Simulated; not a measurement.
# Cl8Ag2Na2, PBE: a self-consistent calculation at fixed positions

Program: an electronic-structure code (development build), plane waves with its own PAW datasets. The cell is a known structure type with other elements put in, then strained and with its atoms displaced. It was generated, and needn't be a real material.

## Input

Lengths are in Å, energies in eV and positions fractional. Keys for the starting density, mixing and convergence are left out.

```yaml
crystal:
  lattice:
    - [-0.017699, 6.710752, 0.03072]
    - [6.840584, -0.017699, 0.004045]
    - [3.407588, 3.317248, -6.421686]
  atoms:
    - { symbol: Cl, position: [0.764107, 0.299456, 0.759688] }
    - { symbol: Cl, position: [0.290595, 0.483714, 0.73991] }
    - { symbol: Cl, position: [0.457473, 0.959383, 0.708812] }
    - { symbol: Cl, position: [0.953867, 0.806088, 0.738468] }
    - { symbol: Cl, position: [0.67963, 0.527538, 0.277842] }
    - { symbol: Cl, position: [0.19861, 0.687026, 0.249703] }
    - { symbol: Cl, position: [0.020953, 0.19919, 0.244193] }
    - { symbol: Cl, position: [0.538343, 0.067792, 0.254539] }
    - { symbol: Ag, position: [0.526904, 0.017209, 0.992161] }
    - { symbol: Ag, position: [0.999197, 0.515872, 0.993693] }
    - { symbol: Na, position: [0.239741, 0.238516, 0.489974] }
    - { symbol: Na, position: [0.752487, 0.712933, 0.508797] }
kpoints:
  mp_grid: { grid: [3, 3, 3], shift: [0.0, 0.0, 0.5] }
magnetization:
  spin_polarized: false
scf:
  occupations: { method: gaussian, width: 0.0373 }
  lower_state_search: "off"
hamiltonian:
  pseudopotentials: { kind: paw }
  xc: pbe
basis:
  ecutwfc: 420
```

## Result

- Free energy: -26797.6772 eV per cell, -2233.1398 eV per atom (its zero depends on the PAW datasets)
- Energy extrapolated to zero smearing: -26797.6772 eV per cell
- Valence electrons: 112
- k-points at the start of the run: 14
- Spin: not polarised

Electrons near each atom are the smooth valence density's integral over a sphere (radii in Å: Cl 1.28, Ag 1.40, Na 1.40). The spheres may overlap, only waves up to 11 Å⁻¹ are summed, and the values aren't ionic charges.

| Atom | Electrons |
|---|---|
| Cl 1 | 6.42 |
| Cl 2 | 6.21 |
| Cl 3 | 6.10 |
| Cl 4 | 6.21 |
| Cl 5 | 6.16 |
| Cl 6 | 6.14 |
| Cl 7 | 6.19 |
| Cl 8 | 6.18 |
| Ag 9 | 18.24 |
| Ag 10 | 18.19 |
| Na 11 | 8.20 |
| Na 12 | 8.21 |

Long-wave Fourier components of the smooth valence density, as its integral over the cell times exp(-iG·r), in electrons:

| h k l | d, Å | Re | Im |
|---|---|---|---|
| 0 0 1 | 6.439 | 14.8 | 1.27 |
| 0 1 0 | 6.044 | -2.09 | -1.08 |
| 0 1 1 | 6.038 | -2.46 | -0.61 |
| 1 0 0 | 5.973 | -0.68 | 3.53 |
| 1 0 1 | 5.929 | 0.47 | 2.31 |
| 1 -1 0 | 4.803 | -27.0 | -3.32 |
| 1 1 1 | 4.778 | -24.1 | 6.93 |
| 1 -1 -1 | 3.860 | -42.9 | 3.45 |
| 1 1 0 | 3.850 | -39.1 | 4.76 |
| 1 -1 1 | 3.839 | -41.9 | 0.55 |
| 1 1 2 | 3.824 | -44.7 | 0.19 |
| 0 1 -1 | 3.638 | 3.32 | -1.57 |
| 0 1 2 | 3.634 | 2.55 | -2.37 |
| 1 0 -1 | 3.631 | 2.15 | 2.82 |

This state isn't known to be the ground state.
